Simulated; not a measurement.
# Sn3Bi3Na3, LDA: a self-consistent calculation at fixed positions

Program: an electronic-structure code (development build), plane waves with its own PAW datasets. The cell is a known structure type with other elements put in, then strained and with its atoms displaced. It was generated, and needn't be a real material.

## Input

Lengths are in Å, energies in eV and positions fractional. Keys for the starting density, mixing and convergence are left out.

```yaml
crystal:
  lattice:
    - [3.976012, 6.903161, -0.008278]
    - [-3.979481, 6.905164, -0.004005]
    - [-0.002516, -0.004176, 4.6829]
  atoms:
    - { symbol: Sn, position: [0.592631, 0.453574, 0.516008] }
    - { symbol: Sn, position: [0.442964, 0.027143, 0.517374] }
    - { symbol: Sn, position: [0.024855, 0.572352, 0.470522] }
    - { symbol: Bi, position: [0.311867, 0.331725, 0.993109] }
    - { symbol: Bi, position: [0.677576, 0.673115, 0.050908] }
    - { symbol: Na, position: [0.218475, 0.764243, 0.986241] }
    - { symbol: Na, position: [0.762432, 0.984383, 0.023686] }
    - { symbol: Na, position: [0.013532, 0.225853, 0.989961] }
    - { symbol: Bi, position: [0.017827, 0.978878, 0.496102] }
kpoints:
  mp_grid: { grid: [3, 3, 4], shift: [0.5, 0.5, 0.0] }
magnetization:
  spin_polarized: false
scf:
  occupations: { method: fermi_dirac }
  lower_state_search: "off"
hamiltonian:
  pseudopotentials: { kind: paw }
  xc: lda
basis:
  ecutwfc: 420
```

## Result

- Free energy: -58296.7136 eV per cell, -6477.4126 eV per atom (its zero depends on the PAW datasets)
- Energy extrapolated to zero smearing: -58296.6686 eV per cell
- Valence electrons: 114
- k-points at the start of the run: 19
- Spin: not polarised

Electrons near each atom are the smooth valence density's integral over a sphere (radii in Å: Sn 1.40, Bi 1.40, Na 1.40). The spheres may overlap, only waves up to 11 Å⁻¹ are summed, and the values aren't ionic charges.

| Atom | Electrons |
|---|---|
| Sn 1 | 12.06 |
| Sn 2 | 12.10 |
| Sn 3 | 12.13 |
| Bi 4 | 12.91 |
| Bi 5 | 12.89 |
| Na 6 | 8.40 |
| Na 7 | 8.38 |
| Na 8 | 8.37 |
| Bi 9 | 12.97 |

Long-wave Fourier components of the smooth valence density, as its integral over the cell times exp(-iG·r), in electrons:

| h k l | d, Å | Re | Im |
|---|---|---|---|
| 1 1 0 | 6.904 | -4.52 | 2.14 |
| 0 1 0 | 6.895 | 0.00 | 2.57 |
| 1 0 0 | 6.892 | 3.18 | -1.85 |
| 0 0 1 | 4.683 | 1.30 | -3.05 |
| 1 2 0 | 3.985 | 7.02 | 5.73 |
| 2 1 0 | 3.983 | 19.7 | 5.86 |
| 1 -1 0 | 3.978 | 14.5 | -4.82 |
| 1 1 -1 | 3.879 | -6.23 | -3.60 |
| 1 0 -1 | 3.877 | -5.39 | 1.52 |
| 0 1 1 | 3.874 | 2.44 | 1.11 |
| 0 1 -1 | 3.874 | -6.30 | -2.43 |
| 1 1 1 | 3.872 | -5.97 | 3.18 |
| 1 0 1 | 3.870 | 3.56 | -2.72 |
| 2 2 0 | 3.452 | 16.4 | -9.62 |

This state isn't known to be the ground state.
